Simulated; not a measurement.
# Cu2F2, a composed functional: a self-consistent calculation at fixed positions

Program: an electronic-structure code (development build), plane waves with its own PAW datasets. The cell is strained, with displaced atoms. It was generated, and needn't be a real material.

## Input

Lengths are in Å, energies in eV and positions fractional. Keys for the starting density, mixing and convergence are left out.

```yaml
crystal:
  lattice:
    - [-2.124471, 4.24792, 2.123675]
    - [2.124534, -0.000142, 2.124022]
    - [2.124495, 2.124024, -0.000104]
  atoms:
    - { symbol: Cu, position: [0.985114, 0.993541, 0.001636], spin: 1.0 }
    - { symbol: Cu, position: [0.486431, 0.470299, 0.000565], spin: 1.0 }
    - { symbol: F, position: [0.145419, 0.418362, 0.188462], spin: 0.0 }
    - { symbol: F, position: [0.644112, 0.917087, 0.20724], spin: 0.0 }
kpoints:
  mp_grid: { grid: [2, 4, 4], shift: [0, 0, 0] }
magnetization:
  spin_polarized: true
scf:
  occupations: { method: methfessel_paxton, width: 0.2935 }
hamiltonian:
  pseudopotentials: { kind: paw }
  xc: { exchange: pbe, correlation: pbe, exx: { coeff: 0.278 } }
basis:
  ecutwfc: 420
```

## Result

The hybrid ran on the mesh above. Its free energy and density were then corrected to a 4×7×7 mesh, by adding the change that a PBE run showed between the two meshes.

- Free energy: -14860.2291 eV per cell, -3715.0573 eV per atom (its zero depends on the PAW datasets)
- Valence electrons: 52
- k-points at the start of the run: 20
- Spin: collinear, with every site's spin moment under 0.01 μB

Electrons near each atom are the smooth valence density's integral over a sphere (radii in Å: Cu 1.40, F 0.96). The spheres may overlap, only waves up to 11 Å⁻¹ are summed, and the values aren't ionic charges.

| Atom | Electrons |
|---|---|
| Cu 1 | 20.03 |
| Cu 2 | 20.11 |
| F 3 | 6.98 |
| F 4 | 7.00 |

Long-wave Fourier components of the smooth valence density, as its integral over the cell times exp(-iG·r), in electrons:

| h k l | d, Å | Re | Im |
|---|---|---|---|
| 1 0 0 | 4.905 | -0.05 | 0.11 |
| 0 1 1 | 2.562 | -0.14 | -2.47 |
| 1 0 1 | 2.562 | 0.45 | -0.27 |
| 0 1 0 | 2.562 | 0.21 | -1.94 |
| 1 -1 0 | 2.453 | 25.1 | 8.85 |
| 0 0 1 | 2.453 | 29.6 | -9.28 |
| 1 1 1 | 2.453 | 26.6 | 14.7 |
| 2 0 0 | 2.453 | 23.9 | -4.53 |
| 1 -1 -1 | 2.124 | 15.8 | 1.16 |
| 2 0 1 | 2.124 | 15.4 | 3.48 |
| 1 1 0 | 2.124 | 15.7 | 8.17 |
| 2 -1 0 | 1.949 | -0.11 | 1.83 |
| 1 0 -1 | 1.949 | 0.15 | -0.29 |
| 2 1 1 | 1.949 | 0.25 | -1.18 |

This state isn't known to be the ground state.
